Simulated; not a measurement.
# Be6Se7S, PBE: a self-consistent calculation at fixed positions

Program: an electronic-structure code (development build), plane waves with its own PAW datasets. The cell is a crystal's, with a point defect. It was generated, and needn't be a real material.

## Input

Lengths are in Å, energies in eV and positions fractional. Keys for the starting density, mixing and convergence are left out.

```yaml
crystal:
  lattice:
    - [4.455172, 2.547704, 3.472685]
    - [-4.466056, 2.546042, 3.487811]
    - [-0.006881, -5.112137, 3.493803]
  atoms:
    - { symbol: Be, position: [0.215558, 0.401942, 0.552295] }
    - { symbol: Be, position: [0.54858, 0.216652, 0.410648] }
    - { symbol: Be, position: [0.419742, 0.544444, 0.212298] }
    - { symbol: Be, position: [0.771327, 0.578372, 0.457774] }
    - { symbol: Be, position: [0.464916, 0.787707, 0.589975] }
    - { symbol: Be, position: [0.593621, 0.46292, 0.78271] }
    - { symbol: Se, position: [0.389676, 0.134016, 0.750926] }
    - { symbol: Se, position: [0.751459, 0.377799, 0.121105] }
    - { symbol: Se, position: [0.135338, 0.760451, 0.376049] }
    - { symbol: S, position: [0.61665, 0.879803, 0.238056] }
    - { symbol: Se, position: [0.250169, 0.631435, 0.867772] }
    - { symbol: Se, position: [0.87811, 0.247284, 0.606136] }
    - { symbol: Se, position: [0.203864, 0.203669, 0.218432] }
    - { symbol: Se, position: [0.780311, 0.800928, 0.783691] }
kpoints:
  mp_grid: { grid: [3, 3, 3], shift: [0.0, 0.0, 0.0] }
magnetization:
  spin_polarized: false
scf:
  occupations: { method: fermi_dirac }
  lower_state_search: "off"
hamiltonian:
  pseudopotentials: { kind: paw }
  xc: pbe
basis:
  ecutwfc: 420
```

## Result

- Free energy: -39742.6095 eV per cell, -2838.7578 eV per atom (its zero depends on the PAW datasets)
- Energy extrapolated to zero smearing: -39742.4613 eV per cell
- Valence electrons: 130
- k-points at the start of the run: 14
- Spin: not polarised

Electrons near each atom are the smooth valence density's integral over a sphere (radii in Å: Be 1.31, Se 1.40, S 1.32). The spheres may overlap, only waves up to 11 Å⁻¹ are summed, and the values aren't ionic charges.

| Atom | Electrons |
|---|---|
| Be 1 | 1.94 |
| Be 2 | 1.91 |
| Be 3 | 1.82 |
| Be 4 | 1.83 |
| Be 5 | 1.95 |
| Be 6 | 1.93 |
| Se 7 | 15.01 |
| Se 8 | 14.98 |
| Se 9 | 14.89 |
| S 10 | 5.17 |
| Se 11 | 14.97 |
| Se 12 | 15.02 |
| Se 13 | 14.88 |
| Se 14 | 14.93 |

Long-wave Fourier components of the smooth valence density, as its integral over the cell times exp(-iG·r), in electrons:

| h k l | d, Å | Re | Im |
|---|---|---|---|
| 0 1 0 | 6.207 | -1.68 | -7.01 |
| 1 0 0 | 6.191 | 7.34 | -6.13 |
| 0 0 1 | 6.189 | 0.36 | 9.05 |
| 1 -1 0 | 4.461 | -10.6 | -7.51 |
| 1 0 -1 | 4.432 | -3.88 | 9.39 |
| 0 1 -1 | 4.431 | -2.69 | -4.19 |
| 0 1 1 | 4.336 | -19.1 | 6.82 |
| 1 0 1 | 4.324 | -19.3 | -7.75 |
| 1 1 0 | 4.310 | -0.53 | -1.15 |
| 1 -1 -1 | 3.623 | 15.3 | -1.03 |
| 1 -1 1 | 3.615 | -4.00 | -1.09 |
| 1 1 -1 | 3.592 | 10.0 | 10.4 |
| 1 1 1 | 3.485 | -19.2 | -8.94 |
| 0 2 0 | 3.104 | -41.4 | -6.56 |

This state isn't known to be the ground state.
